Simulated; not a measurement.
# In4As4Ca2, PBE: a self-consistent calculation at fixed positions

Program: an electronic-structure code (development build), plane waves with its own PAW datasets. The cell is strained, with displaced atoms. It was generated, and needn't be a real material.

## Input

Lengths are in Å, energies in eV and positions fractional. Keys for the starting density, mixing and convergence are left out.

```yaml
crystal:
  lattice:
    - [4.139761, -0.023098, -0.042994]
    - [-2.089884, 3.588364, -0.056653]
    - [-0.183723, -0.385611, 18.62354]
  atoms:
    - { symbol: In, position: [0.297161, 0.62123, 0.174979] }
    - { symbol: In, position: [0.671999, 0.339764, 0.680577] }
    - { symbol: In, position: [0.327297, 0.676272, 0.324466] }
    - { symbol: In, position: [0.674798, 0.303966, 0.828779] }
    - { symbol: As, position: [0.326436, 0.66402, 0.605406] }
    - { symbol: As, position: [0.656711, 0.347553, 0.101626] }
    - { symbol: As, position: [0.358359, 0.673259, 0.895424] }
    - { symbol: As, position: [0.672685, 0.331563, 0.396584] }
    - { symbol: Ca, position: [0.934028, 0.97302, 0.004573] }
    - { symbol: Ca, position: [0.970124, 0.97897, 0.502054] }
kpoints:
  mp_grid: { grid: [5, 5, 1], shift: [0.0, 0.5, 0.5] }
magnetization:
  spin_polarized: false
scf:
  occupations: { method: fermi_dirac }
  lower_state_search: "off"
hamiltonian:
  pseudopotentials: { kind: paw }
  xc: pbe
basis:
  ecutwfc: 420
```

## Result

- Free energy: -45455.2073 eV per cell, -4545.5207 eV per atom (its zero depends on the PAW datasets)
- Energy extrapolated to zero smearing: -45455.2064 eV per cell
- Valence electrons: 132
- k-points at the start of the run: 13
- Spin: not polarised

Electrons near each atom are the smooth valence density's integral over a sphere (radii in Å: In 1.40, As 1.40, Ca 1.40). The spheres may overlap, only waves up to 11 Å⁻¹ are summed, and the values aren't ionic charges.

| Atom | Electrons |
|---|---|
| In 1 | 11.46 |
| In 2 | 11.43 |
| In 3 | 11.45 |
| In 4 | 11.49 |
| As 5 | 14.09 |
| As 6 | 14.15 |
| As 7 | 14.15 |
| As 8 | 14.11 |
| Ca 9 | 8.43 |
| Ca 10 | 8.40 |

Long-wave Fourier components of the smooth valence density, as its integral over the cell times exp(-iG·r), in electrons:

| h k l | d, Å | Re | Im |
|---|---|---|---|
| 0 0 1 | 18.608 | 0.85 | 0.26 |
| 0 0 2 | 9.304 | 4.69 | 0.08 |
| 0 0 3 | 6.203 | 0.27 | -1.11 |
| 0 0 4 | 4.652 | -40.2 | -0.89 |
| 0 0 5 | 3.721 | -2.01 | -1.89 |
| 1 -1 0 | 3.600 | -27.3 | 2.85 |
| 0 1 0 | 3.574 | -28.1 | 0.80 |
| 1 0 0 | 3.564 | -26.3 | 3.81 |
| 0 1 -1 | 3.538 | -3.50 | -3.21 |
| 1 -1 1 | 3.537 | 3.33 | -0.04 |
| 1 -1 -1 | 3.532 | 0.61 | 2.88 |
| 1 0 -1 | 3.526 | 2.45 | 4.07 |
| 0 1 1 | 3.483 | 1.66 | 2.03 |
| 1 0 1 | 3.475 | -6.85 | 0.06 |

This state isn't known to be the ground state.
